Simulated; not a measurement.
# As4Hf4, PBE: a self-consistent calculation at fixed positions

Program: an electronic-structure code (development build), plane waves with its own PAW datasets. The cell is a known structure type with other elements put in, at an estimated volume. It was generated, and needn't be a real material.

## Input

Lengths are in Å, energies in eV and positions fractional. Keys for the starting density, mixing and convergence are left out.

```yaml
crystal:
  lattice:
    - [5.363928, 0.0, 0.0]
    - [0.0, 5.363928, 0.0]
    - [0.0, 0.0, 5.363928]
  atoms:
    - { symbol: As, position: [0.845, 0.845, 0.845] }
    - { symbol: As, position: [0.655, 0.155, 0.345] }
    - { symbol: As, position: [0.345, 0.655, 0.155] }
    - { symbol: As, position: [0.155, 0.345, 0.655] }
    - { symbol: Hf, position: [0.155, 0.155, 0.155] }
    - { symbol: Hf, position: [0.345, 0.845, 0.655] }
    - { symbol: Hf, position: [0.655, 0.345, 0.845] }
    - { symbol: Hf, position: [0.845, 0.655, 0.345] }
kpoints:
  mp_grid: { grid: [4, 4, 4], shift: [0.0, 0.0, 0.0] }
magnetization:
  spin_polarized: false
scf:
  occupations: { method: fermi_dirac, width: 0.0259 }
  lower_state_search: "off"
hamiltonian:
  pseudopotentials: { kind: paw }
  xc: pbe
basis:
  ecutwfc: 420
```

## Result

- Free energy: -82316.8246 eV per cell, -10289.6031 eV per atom (its zero depends on the PAW datasets)
- Energy extrapolated to zero smearing: -82316.8187 eV per cell
- Valence electrons: 164
- k-points at the start of the run: 11
- Spin: not polarised

Electrons near each atom are the smooth valence density's integral over a sphere (radii in Å: As 1.40, Hf 1.40). The spheres may overlap, only waves up to 11 Å⁻¹ are summed, and the values aren't ionic charges.

| Atom | Electrons |
|---|---|
| As 1 | 14.22 |
| As 2 | 14.22 |
| As 3 | 14.22 |
| As 4 | 14.22 |
| Hf 5 | 23.94 |
| Hf 6 | 23.94 |
| Hf 7 | 23.94 |
| Hf 8 | 23.94 |

Long-wave Fourier components of the smooth valence density, as its integral over the cell times exp(-iG·r), in electrons:

| h k l | d, Å | Re | Im |
|---|---|---|---|
| 0 1 1 | 3.793 | 0.00 | -15.5 |
| 0 1 -1 | 3.793 | 0.00 | -15.5 |
| 1 0 1 | 3.793 | 0.00 | -15.5 |
| 1 0 -1 | 3.793 | 0.00 | 15.5 |
| 1 1 0 | 3.793 | 0.00 | -15.5 |
| 1 -1 0 | 3.793 | 0.00 | -15.5 |
| 1 1 1 | 3.097 | 19.7 | 16.8 |
| 1 1 -1 | 3.097 | 19.7 | -16.8 |
| 1 -1 1 | 3.097 | 19.7 | -16.8 |
| 1 -1 -1 | 3.097 | 19.7 | 16.8 |
| 0 0 2 | 2.682 | -37.2 | 0.00 |
| 0 2 0 | 2.682 | -37.2 | 0.00 |
| 2 0 0 | 2.682 | -37.2 | 0.00 |
| 0 1 2 | 2.399 | 0.00 | -12.6 |

This state isn't known to be the ground state.
